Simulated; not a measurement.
# Os4Se7S, a composed functional: a self-consistent calculation at fixed positions

Program: an electronic-structure code (development build), plane waves with its own PAW datasets. The cell is a crystal's, with a point defect. It was generated, and needn't be a real material.

## Input

Lengths are in Å, energies in eV and positions fractional. Keys for the starting density, mixing and convergence are left out.

```yaml
crystal:
  lattice:
    - [5.940612, 0.095059, 0.062381]
    - [0.095059, 6.008463, -0.030655]
    - [0.062381, -0.030655, 5.900153]
  atoms:
    - { symbol: Os, position: [0.985324, 0.999542, 0.986221] }
    - { symbol: Os, position: [0.471235, 0.019053, 0.508252] }
    - { symbol: Os, position: [0.503345, 0.505438, 0.015354] }
    - { symbol: Os, position: [0.014365, 0.506634, 0.520632] }
    - { symbol: Se, position: [0.377953, 0.370868, 0.372903] }
    - { symbol: Se, position: [0.125092, 0.617147, 0.88983] }
    - { symbol: Se, position: [0.872666, 0.093548, 0.646396] }
    - { symbol: Se, position: [0.612745, 0.910213, 0.121716] }
    - { symbol: Se, position: [0.619109, 0.59627, 0.612164] }
    - { symbol: S, position: [0.882933, 0.399096, 0.137899] }
    - { symbol: Se, position: [0.123343, 0.878256, 0.386709] }
    - { symbol: Se, position: [0.351293, 0.10855, 0.866801] }
kpoints:
  mp_grid: { grid: [3, 3, 3], shift: [0.0, 0.5, 0.0] }
magnetization:
  spin_polarized: false
scf:
  occupations: { method: fermi_dirac }
  lower_state_search: "off"
hamiltonian:
  pseudopotentials: { kind: paw }
  xc: { exchange: rpw86, correlation: vwn5 }
basis:
  ecutwfc: 420
```

## Result

- Free energy: -85915.6998 eV per cell, -7159.6416 eV per atom (its zero depends on the PAW datasets)
- Energy extrapolated to zero smearing: -85915.6873 eV per cell
- Valence electrons: 182
- k-points at the start of the run: 14
- Spin: not polarised

Electrons near each atom are the smooth valence density's integral over a sphere (radii in Å: Os 1.40, Se 1.40, S 1.32). The spheres may overlap, only waves up to 11 Å⁻¹ are summed, and the values aren't ionic charges.

| Atom | Electrons |
|---|---|
| Os 1 | 15.28 |
| Os 2 | 15.29 |
| Os 3 | 14.99 |
| Os 4 | 15.08 |
| Se 5 | 15.60 |
| Se 6 | 15.42 |
| Se 7 | 15.53 |
| Se 8 | 15.36 |
| Se 9 | 15.31 |
| S 10 | 5.48 |
| Se 11 | 15.40 |
| Se 12 | 15.55 |

Long-wave Fourier components of the smooth valence density, as its integral over the cell times exp(-iG·r), in electrons:

| h k l | d, Å | Re | Im |
|---|---|---|---|
| 0 1 0 | 6.006 | 9.14 | 4.54 |
| 1 0 0 | 5.937 | -6.14 | -11.1 |
| 0 0 1 | 5.899 | -6.29 | 9.56 |
| 1 1 0 | 4.292 | 1.58 | 11.9 |
| 0 1 -1 | 4.231 | 2.27 | 5.17 |
| 1 0 1 | 4.230 | -5.97 | 8.60 |
| 0 1 1 | 4.186 | 9.51 | 3.94 |
| 1 -1 0 | 4.156 | 8.91 | -4.62 |
| 1 0 -1 | 4.141 | 1.67 | -10.3 |
| 1 1 1 | 3.483 | 13.7 | 6.04 |
| 1 1 -1 | 3.458 | -0.48 | 4.17 |
| 1 -1 1 | 3.434 | 8.61 | 4.07 |
| 1 -1 -1 | 3.362 | 8.72 | 11.2 |
| 0 2 0 | 3.003 | 53.0 | -11.2 |

This state isn't known to be the ground state.
